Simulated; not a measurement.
# Bi2Cd2I2Si4, a composed functional: a self-consistent calculation at fixed positions

Program: an electronic-structure code (development build), plane waves with its own PAW datasets. The cell is a known structure type with other elements put in, then strained and with its atoms displaced. It was generated, and needn't be a real material.

## Input

Lengths are in Å, energies in eV and positions fractional. Keys for the starting density, mixing and convergence are left out.

```yaml
crystal:
  lattice:
    - [-0.024927, 4.091995, -0.018995]
    - [6.695506, -2.086609, 0.081337]
    - [0.045985, 0.04525, -9.577995]
  atoms:
    - { symbol: Bi, position: [0.272642, 0.59467, 0.339913] }
    - { symbol: Bi, position: [0.616291, 0.366589, 0.715294] }
    - { symbol: Cd, position: [0.996927, 0.016204, 0.511339] }
    - { symbol: Cd, position: [0.015222, 0.967289, 0.969242] }
    - { symbol: I, position: [0.379866, 0.746983, 0.907161] }
    - { symbol: I, position: [0.660361, 0.283582, 0.059813] }
    - { symbol: Si, position: [0.859218, 0.845157, 0.243677] }
    - { symbol: Si, position: [0.130371, 0.193909, 0.735279] }
    - { symbol: Si, position: [0.395918, 0.723084, 0.545147] }
    - { symbol: Si, position: [0.66925, 0.29657, 0.425984] }
kpoints:
  mp_grid: { grid: [5, 3, 2], shift: [0.0, 0.5, 0.0] }
magnetization:
  spin_polarized: false
scf:
  occupations: { method: gaussian, width: 0.1528 }
  lower_state_search: "off"
hamiltonian:
  pseudopotentials: { kind: paw }
  xc: { exchange: { rpw86: 0.73, rpbe: 0.27 }, correlation: pbe }
basis:
  ecutwfc: 420
```

## Result

- Free energy: -59186.1821 eV per cell, -5918.6182 eV per atom (its zero depends on the PAW datasets)
- Energy extrapolated to zero smearing: -59186.1515 eV per cell
- Valence electrons: 120
- k-points at the start of the run: 16
- Spin: not polarised

Electrons near each atom are the smooth valence density's integral over a sphere (radii in Å: Bi 1.40, Cd 1.40, I 1.40, Si 1.40). The spheres may overlap, only waves up to 11 Å⁻¹ are summed, and the values aren't ionic charges.

| Atom | Electrons |
|---|---|
| Bi 1 | 13.21 |
| Bi 2 | 13.31 |
| Cd 3 | 18.87 |
| Cd 4 | 18.91 |
| I 5 | 15.23 |
| I 6 | 15.10 |
| Si 7 | 2.96 |
| Si 8 | 4.16 |
| Si 9 | 3.47 |
| Si 10 | 2.93 |

Long-wave Fourier components of the smooth valence density, as its integral over the cell times exp(-iG·r), in electrons:

| h k l | d, Å | Re | Im |
|---|---|---|---|
| 0 0 1 | 9.578 | 10.8 | 9.21 |
| 0 1 0 | 6.683 | 14.6 | -0.49 |
| 0 1 -1 | 5.496 | 0.79 | -3.23 |
| 0 1 1 | 5.466 | 8.25 | 8.22 |
| 0 0 2 | 4.789 | 31.0 | 12.5 |
| 1 -1 0 | 3.926 | 10.4 | -2.27 |
| 0 1 -2 | 3.904 | 61.6 | 2.51 |
| 1 0 0 | 3.899 | 6.82 | -1.97 |
| 0 1 2 | 3.882 | 7.88 | 2.55 |
| 1 -1 1 | 3.646 | -3.70 | -3.21 |
| 1 0 1 | 3.620 | -11.5 | 0.23 |
| 1 -1 -1 | 3.619 | -18.9 | -15.7 |
| 1 0 -1 | 3.602 | -6.74 | 8.31 |
| 0 2 0 | 3.341 | 4.46 | 8.08 |

This state isn't known to be the ground state.
